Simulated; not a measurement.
# BePd, r2SCAN: a self-consistent calculation at fixed positions

Program: an electronic-structure code (development build), plane waves with its own PAW datasets. The cell matches entry 9008808 of the Crystallography Open Database, at 0.973 times its volume per atom.

## Input

Lengths are in Å, energies in eV and positions fractional. Keys for the starting density, mixing and convergence are left out.

```yaml
crystal:
  lattice:
    - [2.787253, 0.0, 0.0]
    - [0.0, 2.787253, 0.0]
    - [0.0, 0.0, 2.787253]
  atoms:
    - { symbol: Be, position: [0.0, 0.0, 0.0] }
    - { symbol: Pd, position: [0.5, 0.5, 0.5] }
kpoints:
  mp_grid: { grid: [6, 6, 6], shift: [0.0, 0.0, 0.0] }
magnetization:
  spin_polarized: false
scf:
  occupations: { method: fermi_dirac }
  lower_state_search: "off"
hamiltonian:
  pseudopotentials: { kind: paw }
  xc: r2scan
basis:
  ecutwfc: 500
```

## Result

- Free energy: -7080.2138 eV per cell, -3540.1069 eV per atom (its zero depends on the PAW datasets)
- Energy extrapolated to zero smearing: -7080.2005 eV per cell
- Valence electrons: 20
- k-points at the start of the run: 20
- Spin: not polarised

Electrons near each atom are the smooth valence density's integral over a sphere (radii in Å: Be 1.31, Pd 1.40). The spheres may overlap, only waves up to 11 Å⁻¹ are summed, and the values aren't ionic charges.

| Atom | Electrons |
|---|---|
| Be 1 | 2.27 |
| Pd 2 | 17.68 |

Long-wave Fourier components of the smooth valence density, as its integral over the cell times exp(-iG·r), in electrons:

| h k l | d, Å | Re | Im |
|---|---|---|---|
| 0 0 1 | 2.787 | -10.5 | 0.00 |
| 0 1 0 | 2.787 | -10.5 | 0.00 |
| 1 0 0 | 2.787 | -10.5 | 0.00 |
| 0 1 1 | 1.971 | 7.21 | 0.00 |
| 0 1 -1 | 1.971 | 7.21 | 0.00 |
| 1 0 1 | 1.971 | 7.21 | 0.00 |
| 1 0 -1 | 1.971 | 7.21 | 0.00 |
| 1 1 0 | 1.971 | 7.21 | 0.00 |
| 1 -1 0 | 1.971 | 7.21 | 0.00 |
| 1 1 1 | 1.609 | -5.04 | 0.00 |
| 1 1 -1 | 1.609 | -5.04 | 0.00 |
| 1 -1 1 | 1.609 | -5.04 | 0.00 |
| 1 -1 -1 | 1.609 | -5.04 | 0.00 |
| 0 0 2 | 1.394 | 3.38 | 0.00 |

This state isn't known to be the ground state.
